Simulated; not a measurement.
# Ge2Pt2Y2, PBEsol: a self-consistent calculation at fixed positions

Program: an electronic-structure code (development build), plane waves with its own PAW datasets. The cell is a known structure type with other elements put in, at an estimated volume. It was generated, and needn't be a real material.

## Input

Lengths are in Å, energies in eV and positions fractional. Keys for the starting density, mixing and convergence are left out.

```yaml
crystal:
  lattice:
    - [2.196029, 3.803632, 0.0]
    - [-2.196029, 3.803632, 0.0]
    - [0.0, 0.0, 7.278866]
  atoms:
    - { symbol: Ge, position: [0.3333, 0.3334, 0.825] }
    - { symbol: Ge, position: [0.6666, 0.6667, 0.325] }
    - { symbol: Pt, position: [0.3333, 0.3334, 0.25] }
    - { symbol: Pt, position: [0.6666, 0.6667, 0.75] }
    - { symbol: "Y", position: [0.0, 0.0, 0.0341] }
    - { symbol: "Y", position: [0.0, 0.0, 0.5341] }
kpoints:
  mp_grid: { grid: [5, 5, 3], shift: [0.0, 0.0, 0.0] }
magnetization:
  spin_polarized: false
scf:
  occupations: { method: fermi_dirac }
  lower_state_search: "off"
hamiltonian:
  pseudopotentials: { kind: paw }
  xc: pbesol
basis:
  ecutwfc: 420
```

## Result

- Free energy: -40871.3380 eV per cell, -6811.8897 eV per atom (its zero depends on the PAW datasets)
- Energy extrapolated to zero smearing: -40871.2846 eV per cell
- Valence electrons: 86
- k-points at the start of the run: 24
- Spin: not polarised

Electrons near each atom are the smooth valence density's integral over a sphere (radii in Å: Ge 1.40, Pt 1.40, Y 1.40). The spheres may overlap, only waves up to 11 Å⁻¹ are summed, and the values aren't ionic charges.

| Atom | Electrons |
|---|---|
| Ge 1 | 13.09 |
| Ge 2 | 13.09 |
| Pt 3 | 17.10 |
| Pt 4 | 17.10 |
| Y 5 | 8.89 |
| Y 6 | 8.89 |

Long-wave Fourier components of the smooth valence density, as the integral over the cell of the density times exp(-iG·r), in electrons:

| h k l | d, Å | Re | Im |
|---|---|---|---|
| 0 1 0 | 3.804 | -10.7 | 0.01 |
| 1 0 0 | 3.804 | -10.7 | -0.01 |
| 1 1 0 | 3.804 | -10.7 | 0.00 |
| 0 0 2 | 3.639 | -26.3 | 12.0 |
| 0 1 1 | 3.371 | -4.93 | -8.11 |
| 0 1 -1 | 3.371 | 4.92 | -8.11 |
| 1 0 1 | 3.371 | -4.92 | -8.11 |
| 1 0 -1 | 3.371 | 4.93 | -8.11 |
| 1 1 1 | 3.371 | 4.93 | 8.11 |
| 1 1 -1 | 3.371 | -4.93 | 8.11 |
| 0 1 2 | 2.630 | 22.7 | -10.9 |
| 0 1 -2 | 2.630 | 22.7 | 10.9 |
| 1 0 2 | 2.630 | 22.7 | -10.9 |
| 1 0 -2 | 2.630 | 22.7 | 10.9 |

This state isn't known to be the ground state.
